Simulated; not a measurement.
# TiGa, r2SCAN: a self-consistent calculation at fixed positions

Program: an electronic-structure code (development build), plane waves with its own PAW datasets. The cell is a known structure type with other elements put in, at an estimated volume. It was generated, and needn't be a real material.

## Input

Lengths are in Å, energies in eV and positions fractional. Keys for the starting density, mixing and convergence are left out.

```yaml
crystal:
  lattice:
    - [3.208966, 0.0, 0.0]
    - [0.0, 3.208966, 0.0]
    - [0.0, 0.0, 3.208966]
  atoms:
    - { symbol: Ti, position: [0.5, 0.5, 0.5] }
    - { symbol: Ga, position: [0.0, 0.0, 0.0] }
kpoints:
  mp_grid: { grid: [6, 6, 6], shift: [0.0, 0.0, 0.0] }
magnetization:
  spin_polarized: false
scf:
  occupations: { method: fermi_dirac }
  lower_state_search: "off"
hamiltonian:
  pseudopotentials: { kind: paw }
  xc: r2scan
basis:
  ecutwfc: 500
```

## Result

- Free energy: -6295.3464 eV per cell, -3147.6732 eV per atom (its zero depends on the PAW datasets)
- Energy extrapolated to zero smearing: -6295.3041 eV per cell
- Valence electrons: 25
- k-points at the start of the run: 20
- Spin: not polarised

Electrons near each atom are the smooth valence density's integral over a sphere (radii in Å: Ti 1.40, Ga 1.40). The spheres may overlap, only waves up to 11 Å⁻¹ are summed, and the values aren't ionic charges.

| Atom | Electrons |
|---|---|
| Ti 1 | 10.83 |
| Ga 2 | 12.18 |

Long-wave Fourier components of the smooth valence density, as the integral over the cell of the density times exp(-iG·r), in electrons:

| h k l | d, Å | Re | Im |
|---|---|---|---|
| 0 0 1 | 3.209 | 1.76 | 0.00 |
| 0 1 0 | 3.209 | 1.76 | 0.00 |
| 1 0 0 | 3.209 | 1.76 | 0.00 |
| 0 1 1 | 2.269 | 13.1 | 0.00 |
| 0 1 -1 | 2.269 | 13.1 | 0.00 |
| 1 0 1 | 2.269 | 13.1 | 0.00 |
| 1 0 -1 | 2.269 | 13.1 | 0.00 |
| 1 1 0 | 2.269 | 13.1 | 0.00 |
| 1 -1 0 | 2.269 | 13.1 | 0.00 |
| 1 1 1 | 1.853 | 2.14 | 0.00 |
| 1 1 -1 | 1.853 | 2.14 | 0.00 |
| 1 -1 1 | 1.853 | 2.14 | 0.00 |
| 1 -1 -1 | 1.853 | 2.14 | 0.00 |
| 0 0 2 | 1.605 | 9.33 | 0.00 |

This state isn't known to be the ground state.
